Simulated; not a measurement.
# F4Cs2C, a composed functional: a self-consistent calculation at fixed positions

Program: an electronic-structure code (development build), plane waves with its own PAW datasets. The cell is a known structure type with other elements put in, at an estimated volume. It was generated, and needn't be a real material.

## Input

Lengths are in Å, energies in eV and positions fractional. Keys for the starting density, mixing and convergence are left out.

```yaml
crystal:
  lattice:
    - [0.0, 4.489046, 0.0]
    - [4.489046, 0.0, 0.0]
    - [2.244523, 2.244523, -6.953563]
  atoms:
    - { symbol: F, position: [0.15, 0.15, 0.7] }
    - { symbol: F, position: [0.85, 0.85, 0.3] }
    - { symbol: Cs, position: [0.36, 0.36, 0.28] }
    - { symbol: Cs, position: [0.64, 0.64, 0.72] }
    - { symbol: F, position: [0.5, 0.0, 0.0] }
    - { symbol: F, position: [0.0, 0.5, 0.0] }
    - { symbol: C, position: [0.0, 0.0, 0.0] }
kpoints:
  mp_grid: { grid: [4, 4, 3], shift: [0.5, 0.5, 0.0] }
magnetization:
  spin_polarized: false
scf:
  occupations: { method: fermi_dirac }
  lower_state_search: "off"
hamiltonian:
  pseudopotentials: { kind: paw }
  xc: { exchange: { pbe: 0.79, b88: 0.21 }, correlation: lyp }
basis:
  ecutwfc: 420
```

## Result

- Free energy: -14830.1643 eV per cell, -2118.5949 eV per atom (its zero depends on the PAW datasets)
- Energy extrapolated to zero smearing: -14830.1642 eV per cell
- Valence electrons: 50
- k-points at the start of the run: 16
- Spin: not polarised

Electrons near each atom are the smooth valence density's integral over a sphere (radii in Å: F 0.96, Cs 1.40, C 1.06). The spheres may overlap, only waves up to 11 Å⁻¹ are summed, and the values aren't ionic charges.

| Atom | Electrons |
|---|---|
| F 1 | 6.59 |
| F 2 | 6.59 |
| Cs 3 | 6.70 |
| Cs 4 | 6.70 |
| F 5 | 6.57 |
| F 6 | 6.57 |
| C 7 | 2.70 |

Long-wave Fourier components of the smooth valence density, as its integral over the cell times exp(-iG·r), in electrons:

| h k l | d, Å | Re | Im |
|---|---|---|---|
| 0 0 1 | 6.954 | 10.1 | 0.00 |
| 0 1 0 | 4.272 | 3.63 | 0.00 |
| 1 0 0 | 4.272 | 3.63 | 0.00 |
| 0 1 1 | 4.272 | 3.63 | 0.00 |
| 1 0 1 | 4.272 | 3.63 | 0.00 |
| 0 0 2 | 3.477 | -2.94 | 0.00 |
| 0 1 -1 | 3.225 | -2.76 | 0.00 |
| 1 0 -1 | 3.225 | -2.76 | 0.00 |
| 0 1 2 | 3.225 | -2.76 | 0.00 |
| 1 0 2 | 3.225 | -2.76 | 0.00 |
| 1 1 1 | 3.174 | 8.81 | 0.00 |
| 1 -1 0 | 3.174 | 8.81 | 0.00 |
| 1 1 0 | 2.888 | -13.3 | 0.00 |
| 1 1 2 | 2.888 | -13.3 | 0.00 |

This state isn't known to be the ground state.
